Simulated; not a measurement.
# Ga7N8, r2SCAN: a self-consistent calculation at fixed positions

Program: an electronic-structure code (development build), plane waves with its own PAW datasets. The cell is a crystal's, with a point defect. It was generated, and needn't be a real material.

## Input

Lengths are in Å, energies in eV and positions fractional. Keys for the starting density, mixing and convergence are left out.

```yaml
crystal:
  lattice:
    - [0.0, 4.47448571, 4.47448571]
    - [4.47448571, 0.0, 4.47448571]
    - [4.47448571, 4.47448571, 0.0]
  atoms:
    - { symbol: Ga, position: [0.0, 0.0, 0.5] }
    - { symbol: Ga, position: [0.0, 0.5, 0.0] }
    - { symbol: Ga, position: [0.0, 0.5, 0.5] }
    - { symbol: Ga, position: [0.5, 0.0, 0.0] }
    - { symbol: Ga, position: [0.5, 0.0, 0.5] }
    - { symbol: Ga, position: [0.5, 0.5, 0.0] }
    - { symbol: Ga, position: [0.5, 0.5, 0.5] }
    - { symbol: "N", position: [0.125, 0.125, 0.125], spin: 0.75 }
    - { symbol: "N", position: [0.125, 0.125, 0.625], spin: 0.75 }
    - { symbol: "N", position: [0.125, 0.625, 0.125], spin: 0.75 }
    - { symbol: "N", position: [0.125, 0.625, 0.625] }
    - { symbol: "N", position: [0.625, 0.125, 0.125], spin: 0.75 }
    - { symbol: "N", position: [0.625, 0.125, 0.625] }
    - { symbol: "N", position: [0.625, 0.625, 0.125] }
    - { symbol: "N", position: [0.625, 0.625, 0.625] }
kpoints:
  mp_grid: { grid: [4, 4, 4], shift: [0.0, 0.0, 0.0] }
magnetization:
  spin_polarized: true
scf:
  occupations: { method: fermi_dirac, width: 0.0441 }
hamiltonian:
  pseudopotentials: { kind: paw }
  xc: r2scan
basis:
  ecutwfc: 500
```

## Result

- Free energy: -29613.2484 eV per cell, -1974.2166 eV per atom (its zero depends on the PAW datasets)
- Energy extrapolated to zero smearing: -29613.2456 eV per cell
- Valence electrons: 131
- k-points at the start of the run: 8
- Spin: collinear
- Total spin moment of the cell: about 3.0 μB

Electrons near each atom are the smooth valence density's integral over a sphere (radii in Å: Ga 1.40, N 1.02). The spheres may overlap, only waves up to 11 Å⁻¹ are summed, and the values aren't ionic charges. The spin moments are the program's own, from other spheres that don't overlap.

| Atom | Electrons | Spin moment, μB |
|---|---|---|
| Ga 1 | 13.05 | 0.00 |
| Ga 2 | 13.05 | 0.00 |
| Ga 3 | 13.05 | 0.00 |
| Ga 4 | 13.05 | 0.00 |
| Ga 5 | 13.05 | 0.00 |
| Ga 6 | 13.05 | 0.00 |
| Ga 7 | 13.09 | 0.00 |
| N 8 | 4.80 | 0.59 |
| N 9 | 4.80 | 0.59 |
| N 10 | 4.80 | 0.59 |
| N 11 | 5.05 | 0.00 |
| N 12 | 4.80 | 0.59 |
| N 13 | 5.05 | 0.00 |
| N 14 | 5.05 | 0.00 |
| N 15 | 5.05 | 0.00 |

Long-wave Fourier components of the smooth valence density, as its integral over the cell times exp(-iG·r), in electrons:

| h k l | d, Å | Re | Im |
|---|---|---|---|
| 0 1 0 | 5.167 | -11.2 | 0.10 |
| 1 0 0 | 5.167 | -11.2 | 0.10 |
| 1 1 1 | 5.167 | -11.2 | -0.10 |
| 0 0 1 | 5.167 | -11.2 | 0.10 |
| 0 1 1 | 4.474 | -10.6 | 0.00 |
| 1 0 1 | 4.474 | -10.6 | 0.00 |
| 1 1 0 | 4.474 | -10.6 | 0.00 |
| 0 1 -1 | 3.164 | -9.33 | 0.00 |
| 1 0 -1 | 3.164 | -9.33 | 0.00 |
| 1 1 2 | 3.164 | -9.33 | 0.00 |
| 1 2 1 | 3.164 | -9.33 | 0.00 |
| 1 -1 0 | 3.164 | -9.33 | 0.00 |
| 2 1 1 | 3.164 | -9.33 | 0.00 |
| 0 1 2 | 2.698 | -8.43 | 0.11 |

This state isn't known to be the ground state.
